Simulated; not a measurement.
# Th2Te2O2, a composed functional: a self-consistent calculation at fixed positions

Program: an electronic-structure code (development build), plane waves with its own PAW datasets. The cell is strained, with displaced atoms. It was generated, and needn't be a real material.

## Input

Lengths are in Å, energies in eV and positions fractional. Keys for the starting density, mixing and convergence are left out.

```yaml
crystal:
  lattice:
    - [4.156242, -0.004771, -0.043833]
    - [-0.004771, 4.222204, -0.019578]
    - [-0.080152, -0.0358, 7.67074]
  atoms:
    - { symbol: Th, position: [0.208785, 0.230213, 0.155664] }
    - { symbol: Th, position: [0.759618, 0.762349, 0.871378] }
    - { symbol: Te, position: [0.280658, 0.223388, 0.654348] }
    - { symbol: Te, position: [0.766903, 0.739728, 0.381554] }
    - { symbol: O, position: [0.763256, 0.290108, 0.972001] }
    - { symbol: O, position: [0.244904, 0.726978, 0.992645] }
kpoints:
  mp_grid: { grid: [4, 4, 3], shift: [0.5, 0.0, 0.0] }
magnetization:
  spin_polarized: false
scf:
  occupations: { method: fermi_dirac }
  lower_state_search: "off"
hamiltonian:
  pseudopotentials: { kind: paw }
  xc:
    exchange: { pbe: { weight: 1.0, kappa: 1.095, mu: 0.1579 } }
    correlation: pbe
basis:
  ecutwfc: 420
```

## Result

- Free energy: -41218.2582 eV per cell, -6869.7097 eV per atom (its zero depends on the PAW datasets)
- Energy extrapolated to zero smearing: -41218.2531 eV per cell
- Valence electrons: 68
- k-points at the start of the run: 24
- Spin: not polarised

Electrons near each atom are the smooth valence density's integral over a sphere (radii in Å: Th 1.40, Te 1.40, O 0.95). The spheres may overlap, only waves up to 11 Å⁻¹ are summed, and the values aren't ionic charges.

| Atom | Electrons |
|---|---|
| Th 1 | 8.52 |
| Th 2 | 8.78 |
| Te 3 | 14.17 |
| Te 4 | 14.09 |
| O 5 | 5.79 |
| O 6 | 5.76 |

Long-wave Fourier components of the smooth valence density, as its integral over the cell times exp(-iG·r), in electrons:

| h k l | d, Å | Re | Im |
|---|---|---|---|
| 0 0 1 | 7.669 | 4.62 | 2.45 |
| 0 1 0 | 4.222 | 0.45 | 0.32 |
| 1 0 0 | 4.155 | 1.62 | 0.36 |
| 0 0 2 | 3.835 | 4.03 | 3.38 |
| 0 1 -1 | 3.713 | -10.6 | -2.47 |
| 1 0 -1 | 3.686 | -5.60 | 2.27 |
| 0 1 1 | 3.684 | 6.96 | 0.58 |
| 1 0 1 | 3.622 | 9.48 | -4.49 |
| 1 -1 0 | 2.965 | 16.4 | -4.52 |
| 1 1 0 | 2.958 | -17.0 | -0.95 |
| 0 1 -2 | 2.852 | 20.3 | 7.89 |
| 1 0 -2 | 2.848 | 25.6 | 2.64 |
| 0 1 2 | 2.825 | -24.9 | 2.81 |
| 1 0 2 | 2.789 | -23.2 | 6.64 |

This state isn't known to be the ground state.
